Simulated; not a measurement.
# Gd2PtSi4Al6, a composed functional: a self-consistent calculation at fixed positions

Program: an electronic-structure code (development build), plane waves with its own PAW datasets. The cell matches entry 4312595 of the Crystallography Open Database, at 0.997 times its volume per atom.

## Input

Lengths are in Å, energies in eV and positions fractional. Keys for the starting density, mixing and convergence are left out.

```yaml
crystal:
  lattice:
    - [4.157676, 0.0, 0.0]
    - [-2.078838, 3.600656, 0.0]
    - [-2.078838, 1.200215, 16.997097]
  atoms:
    - { symbol: Gd, position: [0.4336, 0.5664, 0.3009] }
    - { symbol: Gd, position: [0.5664, 0.4336, 0.6991] }
    - { symbol: Pt, position: [0.0, 0.0, 0.0] }
    - { symbol: Si, position: [0.13524, 0.86476, 0.40572] }
    - { symbol: Si, position: [0.86476, 0.13524, 0.59428] }
    - { symbol: Si, position: [0.7335, 0.2665, 0.2004] }
    - { symbol: Si, position: [0.2665, 0.7335, 0.7996] }
    - { symbol: Al, position: [0.8149, 0.1851, 0.4446] }
    - { symbol: Al, position: [0.1851, 0.8149, 0.5554] }
    - { symbol: Al, position: [0.68168, 0.31832, 0.04494] }
    - { symbol: Al, position: [0.31832, 0.68168, 0.95506] }
    - { symbol: Al, position: [0.04966, 0.95034, 0.14898] }
    - { symbol: Al, position: [0.95034, 0.04966, 0.85102] }
kpoints:
  mp_grid: { grid: [5, 5, 1], shift: [0.5, 0.5, 0.5] }
magnetization:
  spin_polarized: false
scf:
  occupations: { method: fermi_dirac }
  lower_state_search: "off"
hamiltonian:
  pseudopotentials: { kind: paw }
  xc: { exchange: rpbe, correlation: none }
basis:
  ecutwfc: 420
```

## Result

- Free energy: -36540.3077 eV per cell, -2810.7929 eV per atom (its zero depends on the PAW datasets)
- Energy extrapolated to zero smearing: -36539.8127 eV per cell
- Valence electrons: 88
- k-points at the start of the run: 9
- Spin: not polarised

Electrons near each atom are the smooth valence density's integral over a sphere (radii in Å: Gd 1.40, Pt 1.40, Si 1.40, Al 1.40). The spheres may overlap, only waves up to 11 Å⁻¹ are summed, and the values aren't ionic charges.

| Atom | Electrons |
|---|---|
| Gd 1 | 15.87 |
| Gd 2 | 15.87 |
| Pt 3 | 17.42 |
| Si 4 | 3.59 |
| Si 5 | 3.59 |
| Si 6 | 3.51 |
| Si 7 | 3.51 |
| Al 8 | 2.21 |
| Al 9 | 2.21 |
| Al 10 | 2.36 |
| Al 11 | 2.36 |
| Al 12 | 2.20 |
| Al 13 | 2.20 |

Long-wave Fourier components of the smooth valence density, as its integral over the cell times exp(-iG·r), in electrons:

| h k l | d, Å | Re | Im |
|---|---|---|---|
| 0 0 1 | 16.997 | 6.10 | 0.00 |
| 0 0 2 | 8.498 | -6.29 | 0.00 |
| 0 0 3 | 5.666 | 33.8 | 0.00 |
| 0 0 4 | 4.249 | 19.2 | 0.00 |
| 0 1 0 | 3.592 | -5.70 | 0.00 |
| 1 0 0 | 3.592 | -5.70 | 0.00 |
| 1 -1 -1 | 3.592 | -5.70 | 0.00 |
| 0 1 1 | 3.565 | 23.8 | 0.00 |
| 1 0 -1 | 3.565 | 23.8 | 0.00 |
| 1 -1 0 | 3.565 | 23.8 | 0.00 |
| 0 1 -1 | 3.465 | 10.0 | 0.00 |
| 1 0 1 | 3.465 | 10.0 | 0.00 |
| 1 -1 -2 | 3.465 | 10.0 | 0.00 |
| 0 0 5 | 3.399 | -4.47 | 0.00 |

A later search on this cell and these settings reached a state 17 meV per atom lower, so the state above isn't the ground state.
